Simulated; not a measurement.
# Zr8O16, PBEsol +U: a self-consistent calculation at fixed positions

Program: an electronic-structure code (development build), plane waves with its own PAW datasets. The cell is a crystal's, with a point defect. It was generated, and needn't be a real material.

## Input

Lengths are in Å, energies in eV and positions fractional. Keys for the starting density, mixing and convergence are left out.

```yaml
crystal:
  lattice:
    - [0.0, 5.16558532, 5.16558532]
    - [5.16558532, 0.0, 5.16558532]
    - [5.16558532, 5.16558532, 0.0]
  atoms:
    - { symbol: Zr, position: [0.006585836, 0.006585836, 0.006585836] }
    - { symbol: Zr, position: [0.006585836, 0.006585836, 0.480242493] }
    - { symbol: Zr, position: [0.006585836, 0.480242493, 0.006585836] }
    - { symbol: Zr, position: [0.0, 0.5, 0.5] }
    - { symbol: Zr, position: [0.480242493, 0.006585836, 0.006585836] }
    - { symbol: Zr, position: [0.5, 0.0, 0.5] }
    - { symbol: Zr, position: [0.5, 0.5, 0.0] }
    - { symbol: Zr, position: [0.5, 0.5, 0.5] }
    - { symbol: O, position: [0.125, 0.125, 0.125] }
    - { symbol: O, position: [0.125, 0.125, 0.625] }
    - { symbol: O, position: [0.125, 0.625, 0.125] }
    - { symbol: O, position: [0.125, 0.625, 0.625] }
    - { symbol: O, position: [0.625, 0.125, 0.125] }
    - { symbol: O, position: [0.625, 0.125, 0.625] }
    - { symbol: O, position: [0.625, 0.625, 0.125] }
    - { symbol: O, position: [0.625, 0.625, 0.625] }
    - { symbol: O, position: [0.375, 0.375, 0.375] }
    - { symbol: O, position: [0.375, 0.375, 0.875] }
    - { symbol: O, position: [0.375, 0.875, 0.375] }
    - { symbol: O, position: [0.375, 0.875, 0.875] }
    - { symbol: O, position: [0.875, 0.375, 0.375] }
    - { symbol: O, position: [0.875, 0.375, 0.875] }
    - { symbol: O, position: [0.875, 0.875, 0.375] }
    - { symbol: O, position: [0.875, 0.875, 0.875], spin: 1.0 }
kpoints:
  mp_grid: { grid: [3, 3, 3], shift: [0.0, 0.0, 0.0] }
magnetization:
  spin_polarized: true
scf:
  occupations: { method: fermi_dirac, width: 0.0267 }
hamiltonian:
  pseudopotentials: { kind: paw }
  xc: pbesol
  hubbard:
    projectors: all-electron-ortho-atomic
    sites: [{ species: O, l: p, u_eff: 5.33 }]
basis:
  ecutwfc: 420
total_charge: 1
```

## Result

- Free energy: -42019.2746 eV per cell, -1750.8031 eV per atom (its zero depends on the PAW datasets)
- Energy extrapolated to zero smearing: -42019.2746 eV per cell
- Valence electrons: 191
- k-points at the start of the run: 14 (the crystal's symmetry wasn't imposed)
- Spin: collinear
- Total spin moment of the cell: about 0.9 μB

Electrons near each atom are the smooth valence density's integral over a sphere (radii in Å: Zr 1.40, O 0.95). The spheres may overlap, only waves up to 11 Å⁻¹ are summed, and the values aren't ionic charges. The spin moments are the program's own, from other spheres that don't overlap.

| Atom | Electrons | Spin moment, μB |
|---|---|---|
| Zr 1 | 9.93 | 0.00 |
| Zr 2 | 9.93 | 0.00 |
| Zr 3 | 9.93 | 0.00 |
| Zr 4 | 9.88 | 0.00 |
| Zr 5 | 9.93 | 0.00 |
| Zr 6 | 9.88 | 0.00 |
| Zr 7 | 9.88 | 0.00 |
| Zr 8 | 9.88 | 0.00 |
| O 9 | 5.91 | 0.01 |
| O 10 | 5.78 | 0.00 |
| O 11 | 5.76 | 0.11 |
| O 12 | 5.78 | 0.00 |
| O 13 | 5.78 | 0.00 |
| O 14 | 5.76 | 0.11 |
| O 15 | 5.78 | 0.00 |
| O 16 | 5.80 | 0.00 |
| O 17 | 5.80 | 0.03 |
| O 18 | 5.81 | 0.00 |
| O 19 | 5.81 | 0.00 |
| O 20 | 5.81 | 0.00 |
| O 21 | 5.81 | 0.00 |
| O 22 | 5.81 | 0.00 |
| O 23 | 5.81 | 0.00 |
| O 24 | 5.54 | 0.73 |

Long-wave Fourier components of the smooth valence density, as its integral over the cell times exp(-iG·r), in electrons:

| h k l | d, Å | Re | Im |
|---|---|---|---|
| 0 0 1 | 5.965 | -0.11 | -2.38 |
| 0 1 0 | 5.965 | -0.11 | -2.38 |
| 1 0 0 | 5.965 | -0.11 | -2.38 |
| 1 1 1 | 5.965 | 0.11 | -2.38 |
| 0 1 1 | 5.166 | 0.00 | -3.04 |
| 1 0 1 | 5.166 | 0.00 | -2.89 |
| 1 1 0 | 5.166 | 0.00 | -3.04 |
| 1 0 -1 | 3.653 | -0.17 | 0.00 |
| 1 2 1 | 3.653 | 0.17 | 0.00 |
| 0 1 2 | 3.115 | -0.03 | -0.65 |
| 0 2 1 | 3.115 | -0.03 | -0.65 |
| 1 0 2 | 3.115 | -0.10 | -0.58 |
| 1 1 -1 | 3.115 | 0.03 | -0.65 |
| 1 2 0 | 3.115 | -0.03 | -0.65 |

This state isn't known to be the ground state.
